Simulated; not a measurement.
# KF6P, a composed functional: a self-consistent calculation at fixed positions

Program: an electronic-structure code (development build), plane waves with its own PAW datasets. The cell is a known structure type with other elements put in, at an estimated volume. It was generated, and needn't be a real material.

## Input

Lengths are in Å, energies in eV and positions fractional. Keys for the starting density, mixing and convergence are left out.

```yaml
crystal:
  lattice:
    - [0.0, 3.974994, 3.974994]
    - [3.974994, 0.0, 3.974994]
    - [3.974994, 3.974994, 0.0]
  atoms:
    - { symbol: K, position: [0.5, 0.5, 0.5] }
    - { symbol: F, position: [0.7971, 0.2029, 0.2029] }
    - { symbol: F, position: [0.2029, 0.7971, 0.2029] }
    - { symbol: F, position: [0.2029, 0.7971, 0.7971] }
    - { symbol: F, position: [0.7971, 0.2029, 0.7971] }
    - { symbol: F, position: [0.2029, 0.2029, 0.7971] }
    - { symbol: F, position: [0.7971, 0.7971, 0.2029] }
    - { symbol: P, position: [0.0, 0.0, 0.0] }
kpoints:
  mp_grid: { grid: [4, 4, 4], shift: [0.0, 0.0, 0.0] }
magnetization:
  spin_polarized: false
scf:
  occupations: { method: gaussian, width: 0.0294 }
  lower_state_search: "off"
hamiltonian:
  pseudopotentials: { kind: paw }
  xc:
    exchange: { pbe: { weight: 1.0, kappa: 0.698, mu: 0.1823 } }
    correlation: pbe
basis:
  ecutwfc: 420
```

## Result

- Free energy: -7107.5823 eV per cell, -888.4478 eV per atom (its zero depends on the PAW datasets)
- Energy extrapolated to zero smearing: -7107.5823 eV per cell
- Valence electrons: 56
- k-points at the start of the run: 8
- Spin: not polarised

Electrons near each atom are the smooth valence density's integral over a sphere (radii in Å: K 1.40, F 0.96, P 1.39). The spheres may overlap, only waves up to 11 Å⁻¹ are summed, and the values aren't ionic charges.

| Atom | Electrons |
|---|---|
| K 1 | 7.99 |
| F 2 | 6.85 |
| F 3 | 6.85 |
| F 4 | 6.85 |
| F 5 | 6.85 |
| F 6 | 6.85 |
| F 7 | 6.85 |
| P 8 | 10.99 |

Long-wave Fourier components of the smooth valence density, as its integral over the cell times exp(-iG·r), in electrons:

| h k l | d, Å | Re | Im |
|---|---|---|---|
| 0 0 1 | 4.590 | 7.10 | 0.00 |
| 0 1 0 | 4.590 | 7.10 | 0.00 |
| 1 0 0 | 4.590 | 7.10 | 0.00 |
| 1 1 1 | 4.590 | 7.10 | 0.00 |
| 0 1 1 | 3.975 | 22.8 | 0.00 |
| 1 0 1 | 3.975 | 22.8 | 0.00 |
| 1 1 0 | 3.975 | 22.8 | 0.00 |
| 0 1 -1 | 2.811 | -0.99 | 0.00 |
| 1 0 -1 | 2.811 | -0.99 | 0.00 |
| 1 1 2 | 2.811 | -0.99 | 0.00 |
| 1 2 1 | 2.811 | -0.99 | 0.00 |
| 1 -1 0 | 2.811 | -0.99 | 0.00 |
| 2 1 1 | 2.811 | -0.99 | 0.00 |
| 0 1 2 | 2.397 | -5.04 | 0.00 |

This state isn't known to be the ground state.
